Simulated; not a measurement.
# Sn2Mg4, PBE: a self-consistent calculation at fixed positions

Program: an electronic-structure code (development build), plane waves with its own PAW datasets. The cell is a slab in vacuum. It was generated, and needn't be a real material.

## Input

Lengths are in Å, energies in eV and positions fractional. Keys for the starting density, mixing and convergence are left out.

```yaml
crystal:
  lattice:
    - [5.03054, 0.0, 0.0]
    - [2.618346, 4.115169, 0.0]
    - [0.0, 0.0, 23.22666858]
  atoms:
    - { symbol: Sn, position: [0.199671, 0.072439, 0.4055702] }
    - { symbol: Sn, position: [0.51452, 0.53154, 0.5742352] }
    - { symbol: Mg, position: [0.589678, 0.387406, 0.4620403] }
    - { symbol: Mg, position: [0.925623, 0.783237, 0.63404136] }
    - { symbol: Mg, position: [0.891643, 0.855284, 0.36595864] }
    - { symbol: Mg, position: [0.242176, 0.134891, 0.54260813] }
kpoints:
  mp_grid: { grid: [4, 5, 1], shift: [0.0, 0.5, 0.0] }
magnetization:
  spin_polarized: false
scf:
  occupations: { method: fermi_dirac }
  lower_state_search: "off"
hamiltonian:
  pseudopotentials: { kind: paw }
  xc: pbe
efield:
  axis: 3
  dipole_correction: true
basis:
  ecutwfc: 420
```

## Result

- Free energy: -19741.8679 eV per cell, -3290.3113 eV per atom (its zero depends on the PAW datasets)
- Energy extrapolated to zero smearing: -19741.8349 eV per cell
- Valence electrons: 68
- k-points at the start of the run: 11
- Spin: not polarised

Electrons near each atom are the smooth valence density's integral over a sphere (radii in Å: Sn 1.40, Mg 1.40). The spheres may overlap, only waves up to 11 Å⁻¹ are summed, and the values aren't ionic charges.

| Atom | Electrons |
|---|---|
| Sn 1 | 12.33 |
| Sn 2 | 12.39 |
| Mg 3 | 8.87 |
| Mg 4 | 8.68 |
| Mg 5 | 8.85 |
| Mg 6 | 8.88 |

Long-wave Fourier components of the smooth valence density, as its integral over the cell times exp(-iG·r), in electrons:

| h k l | d, Å | Re | Im |
|---|---|---|---|
| 0 0 1 | 23.227 | -56.3 | -1.25 |
| 0 0 2 | 11.613 | 27.8 | 1.18 |
| 0 0 3 | 7.742 | 2.13 | 0.68 |
| 0 0 4 | 5.807 | -20.0 | -3.67 |
| 0 0 5 | 4.645 | 21.5 | 6.39 |
| 1 1 0 | 4.340 | 8.81 | -2.28 |
| 1 1 1 | 4.266 | -11.1 | 5.64 |
| 1 1 -1 | 4.266 | -6.03 | 4.60 |
| 1 0 0 | 4.244 | -0.28 | -4.19 |
| 1 0 1 | 4.175 | 2.12 | 1.09 |
| 1 0 -1 | 4.175 | 5.65 | 9.30 |
| 0 1 0 | 4.115 | 4.83 | 0.28 |
| 1 1 2 | 4.065 | 11.1 | -11.7 |
| 1 1 -2 | 4.065 | 4.17 | -10.1 |

This state isn't known to be the ground state.
